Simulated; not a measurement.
# La6As2O6, BLYP: a self-consistent calculation at fixed positions

Program: an electronic-structure code (development build), plane waves with its own PAW datasets. The cell is a known structure type with other elements put in, at an estimated volume. It was generated, and needn't be a real material.

## Input

Lengths are in Å, energies in eV and positions fractional. Keys for the starting density, mixing and convergence are left out.

```yaml
crystal:
  lattice:
    - [0.0, 4.0958, 0.0]
    - [6.912474, -2.0479, 0.0]
    - [-1.026664, 2.0479, -10.817802]
  atoms:
    - { symbol: La, position: [0.61891, 0.79292, 0.5551] }
    - { symbol: La, position: [0.38109, 0.20708, 0.4449] }
    - { symbol: La, position: [0.62741, 0.35633, 0.10151] }
    - { symbol: La, position: [0.37259, 0.64367, 0.89849] }
    - { symbol: La, position: [0.15413, 0.10214, 0.79388] }
    - { symbol: La, position: [0.84587, 0.89786, 0.20612] }
    - { symbol: As, position: [0.12196, 0.56169, 0.31777] }
    - { symbol: As, position: [0.87804, 0.43831, 0.68223] }
    - { symbol: O, position: [0.1891, 0.9672, 0.589] }
    - { symbol: O, position: [0.8109, 0.0328, 0.411] }
    - { symbol: O, position: [0.4367, 0.0751, 0.2017] }
    - { symbol: O, position: [0.5633, 0.9249, 0.7983] }
    - { symbol: O, position: [0.1614, 0.3105, 0.9877] }
    - { symbol: O, position: [0.8386, 0.6895, 0.0123] }
kpoints:
  mp_grid: { grid: [5, 3, 2], shift: [0.0, 0.0, 0.0] }
magnetization:
  spin_polarized: false
scf:
  occupations: { method: fermi_dirac }
  lower_state_search: "off"
hamiltonian:
  pseudopotentials: { kind: paw }
  xc: blyp
basis:
  ecutwfc: 420
```

## Result

- Free energy: -50790.2158 eV per cell, -3627.8726 eV per atom (its zero depends on the PAW datasets)
- Energy extrapolated to zero smearing: -50790.2126 eV per cell
- Valence electrons: 132
- k-points at the start of the run: 16
- Spin: not polarised

Electrons near each atom are the smooth valence density's integral over a sphere (radii in Å: La 1.40, As 1.40, O 0.95). The spheres may overlap, only waves up to 11 Å⁻¹ are summed, and the values aren't ionic charges.

| Atom | Electrons |
|---|---|
| La 1 | 8.19 |
| La 2 | 8.19 |
| La 3 | 8.26 |
| La 4 | 8.26 |
| La 5 | 8.27 |
| La 6 | 8.27 |
| As 7 | 14.03 |
| As 8 | 14.03 |
| O 9 | 5.73 |
| O 10 | 5.73 |
| O 11 | 5.69 |
| O 12 | 5.69 |
| O 13 | 5.68 |
| O 14 | 5.68 |

Long-wave Fourier components of the smooth valence density, as its integral over the cell times exp(-iG·r), in electrons:

| h k l | d, Å | Re | Im |
|---|---|---|---|
| 0 0 1 | 10.818 | -4.11 | 0.00 |
| 0 1 0 | 6.882 | -0.81 | 0.00 |
| 0 1 -1 | 6.072 | -9.52 | 0.00 |
| 0 1 1 | 5.573 | -8.18 | 0.00 |
| 0 0 2 | 5.409 | -7.74 | 0.00 |
| 0 1 -2 | 4.462 | 3.39 | 0.00 |
| 0 1 2 | 4.070 | -4.35 | 0.00 |
| 1 0 0 | 3.881 | 6.94 | 0.00 |
| 1 -1 1 | 3.881 | 6.94 | 0.00 |
| 1 0 1 | 3.844 | -6.07 | 0.00 |
| 1 -1 0 | 3.844 | -6.07 | 0.00 |
| 0 0 3 | 3.606 | 7.93 | 0.00 |
| 1 0 -1 | 3.488 | -2.29 | 0.00 |
| 1 -1 2 | 3.488 | -2.29 | 0.00 |

This state isn't known to be the ground state.
